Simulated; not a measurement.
# Rh2O4, PBE: a self-consistent calculation at fixed positions

Program: an electronic-structure code (development build), plane waves with its own PAW datasets. The cell is a known structure type with other elements put in, at an estimated volume. It was generated, and needn't be a real material.

## Input

Lengths are in Å, energies in eV and positions fractional. Keys for the starting density, mixing and convergence are left out.

```yaml
crystal:
  lattice:
    - [4.52001943, 0.0, 0.0]
    - [0.0, 4.52001943, 0.0]
    - [0.0, 0.0, 2.97124235]
  atoms:
    - { symbol: Rh, position: [0.0, 0.0, 0.0], spin: 5.0 }
    - { symbol: Rh, position: [0.5, 0.5, 0.5], spin: 5.0 }
    - { symbol: O, position: [0.304, 0.304, 0.0] }
    - { symbol: O, position: [0.696, 0.696, 0.0] }
    - { symbol: O, position: [0.804, 0.196, 0.5] }
    - { symbol: O, position: [0.196, 0.804, 0.5] }
kpoints:
  mp_grid: { grid: [4, 4, 6], shift: [0.0, 0.0, 0.5] }
magnetization:
  spin_polarized: true
scf:
  occupations: { method: fermi_dirac, width: 0.0461 }
hamiltonian:
  pseudopotentials: { kind: paw }
  xc: pbe
basis:
  ecutwfc: 420
```

## Result

- Free energy: -15070.2329 eV per cell, -2511.7055 eV per atom (its zero depends on the PAW datasets)
- Energy extrapolated to zero smearing: -15070.2192 eV per cell
- Valence electrons: 58
- k-points at the start of the run: 18
- Spin: collinear, with every site's spin moment under 0.01 μB

Electrons near each atom are the smooth valence density's integral over a sphere (radii in Å: Rh 1.40, O 0.95). The spheres may overlap, only waves up to 11 Å⁻¹ are summed, and the values aren't ionic charges.

| Atom | Electrons |
|---|---|
| Rh 1 | 17.19 |
| Rh 2 | 17.19 |
| O 3 | 5.75 |
| O 4 | 5.75 |
| O 5 | 5.75 |
| O 6 | 5.75 |

Long-wave Fourier components of the smooth valence density, as its integral over the cell times exp(-iG·r), in electrons:

| h k l | d, Å | Re | Im |
|---|---|---|---|
| 1 1 0 | 3.196 | 24.0 | 0.00 |
| 1 -1 0 | 3.196 | 24.0 | 0.00 |
| 0 1 1 | 2.483 | 12.5 | 0.00 |
| 0 1 -1 | 2.483 | 12.5 | 0.00 |
| 1 0 1 | 2.483 | 12.5 | 0.00 |
| 1 0 -1 | 2.483 | 12.5 | 0.00 |
| 0 2 0 | 2.260 | 5.07 | 0.00 |
| 2 0 0 | 2.260 | 5.07 | 0.00 |
| 1 1 1 | 2.176 | -11.8 | 0.00 |
| 1 1 -1 | 2.176 | -11.8 | 0.00 |
| 1 -1 1 | 2.176 | 11.8 | 0.00 |
| 1 -1 -1 | 2.176 | 11.8 | 0.00 |
| 1 2 0 | 2.021 | 7.25 | 0.00 |
| 1 -2 0 | 2.021 | -7.25 | 0.00 |

This state isn't known to be the ground state.
